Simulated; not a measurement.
# NaO2Rh, a composed functional: a self-consistent calculation at fixed positions

Program: an electronic-structure code (development build), plane waves with its own PAW datasets. The cell matches entry 1540092 of the Crystallography Open Database, at 0.980 times its volume per atom.

## Input

Lengths are in Å, energies in eV and positions fractional. Keys for the starting density, mixing and convergence are left out.

```yaml
crystal:
  lattice:
    - [1.53834751, 0.88816956, 5.14172949]
    - [-1.53834751, 0.88816956, 5.14172949]
    - [0.0, -1.77632919, 5.14172949]
  atoms:
    - { symbol: Na, position: [0.0, 0.0, 0.0] }
    - { symbol: O, position: [0.234, 0.234, 0.234] }
    - { symbol: O, position: [0.766, 0.766, 0.766] }
    - { symbol: Rh, position: [0.5, 0.5, 0.5], spin: 1.0 }
kpoints:
  mp_grid: { grid: [4, 4, 4], shift: [0, 0, 0] }
magnetization:
  spin_polarized: true
scf:
  occupations: { method: gaussian, width: 0.203 }
hamiltonian:
  pseudopotentials: { kind: paw }
  xc:
    exchange: pbe
    correlation: pbe
    exx: { coeff: 0.426, omega: 0.296 }
basis:
  ecutwfc: 420
```

## Result

The hybrid ran on the mesh above. Its free energy and density were then corrected to a 7×7×7 mesh, by adding the change that a PBE run showed between the two meshes.

- Free energy: -9027.4182 eV per cell, -2256.8545 eV per atom (its zero depends on the PAW datasets)
- Valence electrons: 38
- k-points at the start of the run: 13
- Spin: collinear, with every site's spin moment under 0.01 μB

Electrons near each atom are the smooth valence density's integral over a sphere (radii in Å: Na 1.40, O 0.95, Rh 1.40). The spheres may overlap, only waves up to 11 Å⁻¹ are summed, and the values aren't ionic charges.

| Atom | Electrons |
|---|---|
| Na 1 | 8.53 |
| O 2 | 5.77 |
| O 3 | 5.77 |
| Rh 4 | 16.61 |

Long-wave Fourier components of the smooth valence density, as its integral over the cell times exp(-iG·r), in electrons:

| h k l | d, Å | Re | Im |
|---|---|---|---|
| 1 1 1 | 5.142 | -9.54 | 0.00 |
| 0 0 1 | 2.626 | -2.30 | 0.00 |
| 0 1 0 | 2.626 | -2.30 | 0.00 |
| 1 0 0 | 2.626 | -2.30 | 0.00 |
| 2 2 2 | 2.571 | 8.71 | 0.00 |
| 1 1 0 | 2.518 | 7.44 | 0.00 |
| 0 1 1 | 2.518 | 7.44 | 0.00 |
| 1 0 1 | 2.518 | 7.44 | 0.00 |
| 1 2 1 | 2.192 | 19.6 | 0.00 |
| 2 1 1 | 2.192 | 19.6 | 0.00 |
| 1 1 2 | 2.192 | 19.6 | 0.00 |
| 2 2 1 | 2.017 | 1.46 | 0.00 |
| 1 2 2 | 2.017 | 1.46 | 0.00 |
| 2 1 2 | 2.017 | 1.46 | 0.00 |

This state isn't known to be the ground state.
